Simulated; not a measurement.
# P4YClBi2, a composed functional: a self-consistent calculation at fixed positions

Program: an electronic-structure code (development build), plane waves with its own PAW datasets. The cell is a known structure type with other elements put in, at an estimated volume. It was generated, and needn't be a real material.

## Input

Lengths are in Å, energies in eV and positions fractional. Keys for the starting density, mixing and convergence are left out.

```yaml
crystal:
  lattice:
    - [4.218961, 0.0, 0.0]
    - [0.0, 4.218961, 0.0]
    - [0.0, 0.0, 9.738257]
  atoms:
    - { symbol: P, position: [0.5, 0.0, 0.846] }
    - { symbol: P, position: [0.0, 0.5, 0.846] }
    - { symbol: P, position: [0.5, 0.0, 0.154] }
    - { symbol: P, position: [0.0, 0.5, 0.154] }
    - { symbol: "Y", position: [0.0, 0.0, 0.0] }
    - { symbol: Cl, position: [0.0, 0.0, 0.5] }
    - { symbol: Bi, position: [0.5, 0.5, 0.7193] }
    - { symbol: Bi, position: [0.5, 0.5, 0.2807] }
kpoints:
  mp_grid: { grid: [3, 3, 1], shift: [0, 0, 0] }
magnetization:
  spin_polarized: false
scf:
  occupations: { method: fermi_dirac, width: 0.0314 }
hamiltonian:
  pseudopotentials: { kind: paw }
  xc:
    exchange: hjs_pbesol
    correlation: pbesol
    exx: { coeff: 0.282, omega: 0.209 }
basis:
  ecutwfc: 420
```

## Result

The hybrid ran on the mesh above. Its free energy and density were then corrected to a 4×4×2 mesh, by adding the change that a PBEsol run showed between the two meshes.

- Free energy: -32443.5061 eV per cell, -4055.4383 eV per atom (its zero depends on the PAW datasets)
- Valence electrons: 68
- k-points at the start of the run: 3
- Spin: not polarised

Electrons near each atom are the smooth valence density's integral over a sphere (radii in Å: P 1.39, Y 1.40, Cl 1.28, Bi 1.40). The spheres may overlap, only waves up to 11 Å⁻¹ are summed, and the values aren't ionic charges.

| Atom | Electrons |
|---|---|
| P 1 | 4.85 |
| P 2 | 4.85 |
| P 3 | 4.85 |
| P 4 | 4.85 |
| Y 5 | 9.50 |
| Cl 6 | 6.13 |
| Bi 7 | 13.10 |
| Bi 8 | 13.10 |

Long-wave Fourier components of the smooth valence density, as its integral over the cell times exp(-iG·r), in electrons:

| h k l | d, Å | Re | Im |
|---|---|---|---|
| 0 0 1 | 9.738 | 8.38 | 0.00 |
| 0 0 2 | 4.869 | -12.2 | 0.00 |
| 0 1 0 | 4.219 | -8.34 | 0.00 |
| 1 0 0 | 4.219 | -8.34 | 0.00 |
| 0 1 1 | 3.871 | 5.92 | 0.00 |
| 0 1 -1 | 3.871 | 5.92 | 0.00 |
| 1 0 1 | 3.871 | 5.92 | 0.00 |
| 1 0 -1 | 3.871 | 5.92 | 0.00 |
| 0 0 3 | 3.246 | 2.93 | 0.00 |
| 0 1 2 | 3.188 | 25.1 | 0.00 |
| 0 1 -2 | 3.188 | 25.1 | 0.00 |
| 1 0 2 | 3.188 | 25.1 | 0.00 |
| 1 0 -2 | 3.188 | 25.1 | 0.00 |
| 1 1 0 | 2.983 | 17.3 | 0.00 |

This state isn't known to be the ground state.
